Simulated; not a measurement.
# Tb2B2Pd6, r2SCAN: a self-consistent calculation at fixed positions

Program: an electronic-structure code (development build), plane waves with its own PAW datasets. The cell is a slab in vacuum. It was generated, and needn't be a real material.

## Input

Lengths are in Å, energies in eV and positions fractional. Keys for the starting density, mixing and convergence are left out.

```yaml
crystal:
  lattice:
    - [4.141445, 0.0, 0.0]
    - [0.002529, -4.144353, 0.0]
    - [0.0, 0.0, 23.22041951]
  atoms:
    - { symbol: Tb, position: [0.987839, 0.017002, 0.36605713] }
    - { symbol: Tb, position: [0.006419, 0.002075, 0.54461784] }
    - { symbol: B, position: [0.494543, 0.505361, 0.45506974] }
    - { symbol: B, position: [0.483632, 0.506485, 0.63394288] }
    - { symbol: Pd, position: [0.510766, 0.498741, 0.37075456] }
    - { symbol: Pd, position: [0.498149, 0.507814, 0.54366579] }
    - { symbol: Pd, position: [0.487449, 0.997647, 0.45419008] }
    - { symbol: Pd, position: [0.50364, 0.006001, 0.6334495] }
    - { symbol: Pd, position: [0.978855, 0.502867, 0.45433189] }
    - { symbol: Pd, position: [0.003428, 0.492874, 0.6318859] }
kpoints:
  mp_grid: { grid: [4, 4, 1], shift: [0.0, 0.0, 0.0] }
magnetization:
  spin_polarized: false
scf:
  occupations: { method: fermi_dirac, width: 0.0115 }
hamiltonian:
  pseudopotentials: { kind: paw }
  xc: r2scan
efield:
  axis: 3
  dipole_correction: true
  amplitude: 0.113
basis:
  ecutwfc: 500
```

## Result

- Free energy: -62132.6566 eV per cell, -6213.2657 eV per atom (its zero depends on the PAW datasets)
- Energy extrapolated to zero smearing: -62132.6539 eV per cell
- Valence electrons: 152
- k-points at the start of the run: 10
- Spin: not polarised

Electrons near each atom are the smooth valence density's integral over a sphere (radii in Å: Tb 1.40, B 1.15, Pd 1.40). The spheres may overlap, only waves up to 11 Å⁻¹ are summed, and the values aren't ionic charges.

| Atom | Electrons |
|---|---|
| Tb 1 | 16.84 |
| Tb 2 | 16.93 |
| B 3 | 3.58 |
| B 4 | 3.18 |
| Pd 5 | 17.61 |
| Pd 6 | 17.70 |
| Pd 7 | 17.74 |
| Pd 8 | 17.51 |
| Pd 9 | 17.75 |
| Pd 10 | 17.53 |

Long-wave Fourier components of the smooth valence density, as its integral over the cell times exp(-iG·r), in electrons:

| h k l | d, Å | Re | Im |
|---|---|---|---|
| 0 0 1 | 23.220 | -123 | 0.76 |
| 0 0 2 | 11.610 | 55.3 | -0.29 |
| 0 0 3 | 7.740 | 9.36 | -1.65 |
| 0 0 4 | 5.805 | -36.8 | 3.84 |
| 0 0 5 | 4.644 | 23.0 | -4.57 |
| 0 1 0 | 4.144 | -4.13 | -1.67 |
| 1 0 0 | 4.141 | -4.16 | 1.81 |
| 0 1 1 | 4.080 | 3.29 | 0.06 |
| 0 1 -1 | 4.080 | 4.06 | 1.57 |
| 1 0 1 | 4.077 | 5.56 | -2.16 |
| 1 0 -1 | 4.077 | 1.47 | -0.26 |
| 0 1 2 | 3.903 | -1.94 | 1.57 |
| 0 1 -2 | 3.903 | -2.92 | 0.68 |
| 1 0 2 | 3.901 | -4.89 | 0.20 |

This state isn't known to be the ground state.
